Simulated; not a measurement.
# Mo5Se7In2, r2SCAN: a self-consistent calculation at fixed positions

Program: an electronic-structure code (development build), plane waves with its own PAW datasets. The cell is a known structure type with other elements put in, at an estimated volume. It was generated, and needn't be a real material.

## Input

Lengths are in Å, energies in eV and positions fractional. Keys for the starting density, mixing and convergence are left out.

```yaml
crystal:
  lattice:
    - [0.0, 5.726319, 0.0]
    - [6.394821, -2.863159, 0.0]
    - [1.276214, 0.0, -8.939212]
  atoms:
    - { symbol: Mo, position: [0.2641, 0.0, 0.5] }
    - { symbol: Mo, position: [0.3998, 0.2876, 0.0737] }
    - { symbol: Mo, position: [0.1122, 0.7124, 0.9263] }
    - { symbol: Mo, position: [0.9795, 0.424, 0.3576] }
    - { symbol: Mo, position: [0.5555, 0.576, 0.6424] }
    - { symbol: Se, position: [0.3564, 0.7052, 0.4393] }
    - { symbol: Se, position: [0.6512, 0.2948, 0.5607] }
    - { symbol: Se, position: [0.5001, 0.0, 0.0] }
    - { symbol: Se, position: [0.1066, 0.155, 0.2894] }
    - { symbol: Se, position: [0.9516, 0.845, 0.7106] }
    - { symbol: Se, position: [0.8043, 0.5544, 0.1398] }
    - { symbol: Se, position: [0.2499, 0.4456, 0.8602] }
    - { symbol: In, position: [0.7003, 0.8494, 0.2237] }
    - { symbol: In, position: [0.8509, 0.1506, 0.7763] }
kpoints:
  mp_grid: { grid: [4, 3, 2], shift: [0.5, 0.5, 0.0] }
magnetization:
  spin_polarized: false
scf:
  occupations: { method: fermi_dirac, width: 0.0504 }
  lower_state_search: "off"
hamiltonian:
  pseudopotentials: { kind: paw }
  xc: r2scan
basis:
  ecutwfc: 500
```

## Result

- Free energy: -74404.5171 eV per cell, -5314.6084 eV per atom (its zero depends on the PAW datasets)
- Energy extrapolated to zero smearing: -74404.4577 eV per cell
- Valence electrons: 208
- k-points at the start of the run: 12
- Spin: not polarised

Electrons near each atom are the smooth valence density's integral over a sphere (radii in Å: Mo 1.40, Se 1.40, In 1.40). The spheres may overlap, only waves up to 11 Å⁻¹ are summed, and the values aren't ionic charges.

| Atom | Electrons |
|---|---|
| Mo 1 | 12.75 |
| Mo 2 | 12.76 |
| Mo 3 | 12.76 |
| Mo 4 | 12.75 |
| Mo 5 | 12.75 |
| Se 6 | 15.44 |
| Se 7 | 15.44 |
| Se 8 | 15.30 |
| Se 9 | 15.49 |
| Se 10 | 15.49 |
| Se 11 | 15.44 |
| Se 12 | 15.44 |
| In 13 | 11.57 |
| In 14 | 11.57 |

Long-wave Fourier components of the smooth valence density, as its integral over the cell times exp(-iG·r), in electrons:

| h k l | d, Å | Re | Im |
|---|---|---|---|
| 0 0 1 | 8.939 | -3.10 | 0.00 |
| 0 1 0 | 6.331 | -6.53 | 0.00 |
| 0 1 1 | 5.550 | -7.37 | 0.00 |
| 1 0 0 | 5.218 | 0.26 | -6.32 |
| 1 -1 0 | 5.218 | 0.26 | -6.32 |
| 0 1 -1 | 4.853 | 5.23 | 0.00 |
| 1 -1 -1 | 4.625 | -0.64 | -2.01 |
| 1 0 1 | 4.625 | -0.64 | -2.01 |
| 0 0 2 | 4.470 | 4.18 | 0.00 |
| 1 0 -1 | 4.396 | -0.73 | -0.41 |
| 1 -1 1 | 4.396 | -0.73 | -0.41 |
| 0 1 2 | 3.922 | -0.03 | 0.00 |
| 1 0 2 | 3.497 | -0.89 | -1.53 |
| 1 -1 -2 | 3.497 | -0.88 | -1.53 |

This state isn't known to be the ground state.
